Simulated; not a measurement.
# GaCs, PBE: a self-consistent calculation at fixed positions

Program: an electronic-structure code (development build), plane waves with its own PAW datasets. The cell is a known structure type with other elements put in, at an estimated volume. It was generated, and needn't be a real material.

## Input

Lengths are in Å, energies in eV and positions fractional. Keys for the starting density, mixing and convergence are left out.

```yaml
crystal:
  lattice:
    - [0.0, 2.922826, 2.922826]
    - [2.922826, 0.0, 2.922826]
    - [2.922826, 2.922826, 0.0]
  atoms:
    - { symbol: Ga, position: [0.0, 0.0, 0.0] }
    - { symbol: Cs, position: [0.5, 0.5, 0.5] }
kpoints:
  mp_grid: { grid: [5, 5, 5], shift: [0.0, 0.0, 0.0] }
magnetization:
  spin_polarized: false
scf:
  occupations: { method: gaussian, width: 0.0344 }
  lower_state_search: "off"
hamiltonian:
  pseudopotentials: { kind: paw }
  xc: pbe
basis:
  ecutwfc: 420
```

## Result

- Free energy: -9450.2393 eV per cell, -4725.1196 eV per atom (its zero depends on the PAW datasets)
- Energy extrapolated to zero smearing: -9450.2382 eV per cell
- Valence electrons: 22
- k-points at the start of the run: 10
- Spin: not polarised

Electrons near each atom are the smooth valence density's integral over a sphere (radii in Å: Ga 1.40, Cs 1.40). The spheres may overlap, only waves up to 11 Å⁻¹ are summed, and the values aren't ionic charges.

| Atom | Electrons |
|---|---|
| Ga 1 | 12.11 |
| Cs 2 | 6.89 |

Long-wave Fourier components of the smooth valence density, as its integral over the cell times exp(-iG·r), in electrons:

| h k l | d, Å | Re | Im |
|---|---|---|---|
| 0 0 1 | 3.375 | 6.03 | 0.00 |
| 0 1 0 | 3.375 | 6.03 | 0.00 |
| 1 0 0 | 3.375 | 6.03 | 0.00 |
| 1 1 1 | 3.375 | 6.03 | 0.00 |
| 0 1 1 | 2.923 | 11.7 | 0.00 |
| 1 0 1 | 2.923 | 11.7 | 0.00 |
| 1 1 0 | 2.923 | 11.7 | 0.00 |
| 0 1 -1 | 2.067 | 7.83 | 0.00 |
| 1 0 -1 | 2.067 | 7.83 | 0.00 |
| 1 1 2 | 2.067 | 7.83 | 0.00 |
| 1 2 1 | 2.067 | 7.83 | 0.00 |
| 1 -1 0 | 2.067 | 7.83 | 0.00 |
| 2 1 1 | 2.067 | 7.83 | 0.00 |
| 0 1 2 | 1.762 | 6.12 | 0.00 |

This state isn't known to be the ground state.
